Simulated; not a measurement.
# Bi4S8Ag4, PBE: a self-consistent calculation at fixed positions

Program: an electronic-structure code (development build), plane waves with its own PAW datasets. The system is an isolated atom, molecule or cluster in a periodic box.

## Input

Lengths are in Å, energies in eV and positions fractional. Keys for the starting density, mixing and convergence are left out.

```yaml
crystal:
  lattice:
    - [19.578363, 0.0, 0.0]
    - [0.0, 18.217992, 0.0]
    - [0.0, 0.0, 17.257298]
  atoms:
    - { symbol: Bi, position: [0.479860992, 0.542660081, 0.548759332] }
    - { symbol: S, position: [0.535681137, 0.587545967, 0.412421009] }
    - { symbol: S, position: [0.422224055, 0.679029538, 0.570038737] }
    - { symbol: S, position: [0.593753254, 0.57964028, 0.633482159] }
    - { symbol: Ag, position: [0.423872703, 0.554241331, 0.330178612] }
    - { symbol: Bi, position: [0.651282726, 0.444766206, 0.61107488] }
    - { symbol: Ag, position: [0.598974018, 0.455091678, 0.392626715] }
    - { symbol: Bi, position: [0.30675404, 0.645073796, 0.489526097] }
    - { symbol: S, position: [0.7089649, 0.48622041, 0.475796124] }
    - { symbol: S, position: [0.529497998, 0.397623809, 0.531930491] }
    - { symbol: Bi, position: [0.409304455, 0.351500699, 0.449241056] }
    - { symbol: S, position: [0.362952286, 0.687232782, 0.35507062] }
    - { symbol: S, position: [0.351841397, 0.312767218, 0.585115882] }
    - { symbol: Ag, position: [0.2910351, 0.443125948, 0.607780917] }
    - { symbol: S, position: [0.357971279, 0.498729682, 0.469346871] }
    - { symbol: Ag, position: [0.463938381, 0.343611747, 0.669821388] }
kpoints:
  mp_grid: { grid: [1, 1, 1], shift: [0.0, 0.0, 0.0] }
magnetization:
  spin_polarized: false
scf:
  occupations: { method: fermi_dirac }
  lower_state_search: "off"
hamiltonian:
  pseudopotentials: { kind: paw }
  xc: pbe
basis:
  ecutwfc: 420
```

## Result

- Free energy: -87158.2899 eV per cell, -5447.3931 eV per atom (its zero depends on the PAW datasets)
- Energy extrapolated to zero smearing: -87158.1439 eV per cell
- Valence electrons: 184
- k-points at the start of the run: 1
- Spin: not polarised

Electrons near each atom are the smooth valence density's integral over a sphere (radii in Å: Bi 1.40, S 1.32, Ag 1.40). The spheres may overlap, only waves up to 11 Å⁻¹ are summed, and the values aren't ionic charges.

| Atom | Electrons |
|---|---|
| Bi 1 | 12.64 |
| S 2 | 5.05 |
| S 3 | 5.08 |
| S 4 | 5.08 |
| Ag 5 | 17.82 |
| Bi 6 | 12.63 |
| Ag 7 | 17.82 |
| Bi 8 | 12.63 |
| S 9 | 5.04 |
| S 10 | 5.15 |
| Bi 11 | 12.61 |
| S 12 | 5.03 |
| S 13 | 5.10 |
| Ag 14 | 17.78 |
| S 15 | 5.14 |
| Ag 16 | 17.78 |

Long-wave Fourier components of the smooth valence density, as its integral over the cell times exp(-iG·r), in electrons:

| h k l | d, Å | Re | Im |
|---|---|---|---|
| 1 0 0 | 19.578 | -130 | -36.6 |
| 0 1 0 | 18.218 | -143 | -14.7 |
| 0 0 1 | 17.257 | -141 | 9.41 |
| 1 1 0 | 13.337 | 106 | 32.0 |
| 1 -1 0 | 13.337 | 93.8 | 5.82 |
| 1 0 1 | 12.946 | 99.0 | 26.3 |
| 1 0 -1 | 12.946 | 95.1 | 31.0 |
| 0 1 1 | 12.529 | 134 | 5.73 |
| 0 1 -1 | 12.529 | 86.2 | 12.7 |
| 1 1 1 | 10.553 | -99.4 | -38.5 |
| 1 1 -1 | 10.553 | -61.8 | -7.08 |
| 1 -1 1 | 10.553 | -54.3 | 3.55 |
| 1 -1 -1 | 10.553 | -84.5 | -15.0 |
| 2 0 0 | 9.789 | 28.0 | 35.3 |

This state isn't known to be the ground state.
